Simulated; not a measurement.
# Te2U2O2, PBE: a self-consistent calculation at fixed positions

Program: an electronic-structure code (development build), plane waves with its own PAW datasets. The cell matches entry 1535734 of the Crystallography Open Database, at 1.001 times its volume per atom.

## Input

Lengths are in Å, energies in eV and positions fractional. Keys for the starting density, mixing and convergence are left out.

```yaml
crystal:
  lattice:
    - [4.0128583, 0.0, 0.0]
    - [0.0, 4.0128583, 0.0]
    - [0.0, 0.0, 7.50260471]
  atoms:
    - { symbol: Te, position: [0.0, 0.5, 0.635] }
    - { symbol: Te, position: [0.5, 0.0, 0.365] }
    - { symbol: U, position: [0.0, 0.5, 0.17] }
    - { symbol: U, position: [0.5, 0.0, 0.83] }
    - { symbol: O, position: [0.0, 0.0, 0.0] }
    - { symbol: O, position: [0.5, 0.5, 0.0] }
kpoints:
  mp_grid: { grid: [5, 5, 3], shift: [0.5, 0.5, 0.0] }
magnetization:
  spin_polarized: true
scf:
  occupations: { method: fermi_dirac }
hamiltonian:
  pseudopotentials: { kind: paw }
  xc: pbe
basis:
  ecutwfc: 420
```

## Result

- Free energy: -43283.0904 eV per cell, -7213.8484 eV per atom (its zero depends on the PAW datasets)
- Energy extrapolated to zero smearing: -43282.8927 eV per cell
- Valence electrons: 72
- k-points at the start of the run: 12
- Spin: collinear
- Total spin moment of the cell: about 4.0 μB

Electrons near each atom are the smooth valence density's integral over a sphere (radii in Å: Te 1.40, U 1.40, O 0.95). The spheres may overlap, only waves up to 11 Å⁻¹ are summed, and the values aren't ionic charges. The spin moments are the program's own, from other spheres that don't overlap.

| Atom | Electrons | Spin moment, μB |
|---|---|---|
| Te 1 | 14.22 | -0.11 |
| Te 2 | 14.22 | -0.11 |
| U 3 | 10.89 | 1.75 |
| U 4 | 10.89 | 1.75 |
| O 5 | 5.70 | -0.06 |
| O 6 | 5.70 | -0.06 |

Long-wave Fourier components of the smooth valence density, as the integral over the cell of the density times exp(-iG·r), in electrons:

| h k l | d, Å | Re | Im |
|---|---|---|---|
| 0 0 1 | 7.503 | 3.57 | 0.00 |
| 0 0 2 | 3.751 | -0.98 | 0.00 |
| 0 1 1 | 3.538 | 0.00 | -3.93 |
| 0 1 -1 | 3.538 | 0.00 | 3.93 |
| 1 0 1 | 3.538 | 0.00 | 3.93 |
| 1 0 -1 | 3.538 | 0.00 | -3.93 |
| 1 1 0 | 2.837 | -19.2 | 0.00 |
| 1 -1 0 | 2.837 | -19.2 | 0.00 |
| 0 1 2 | 2.740 | 0.00 | 25.1 |
| 0 1 -2 | 2.740 | 0.00 | -25.1 |
| 1 0 2 | 2.740 | 0.00 | -25.1 |
| 1 0 -2 | 2.740 | 0.00 | 25.1 |
| 1 1 1 | 2.654 | 15.0 | 0.00 |
| 1 1 -1 | 2.654 | 15.0 | 0.00 |

This state isn't known to be the ground state. An open f shell has many self-consistent states, and a run often ends in a higher one.
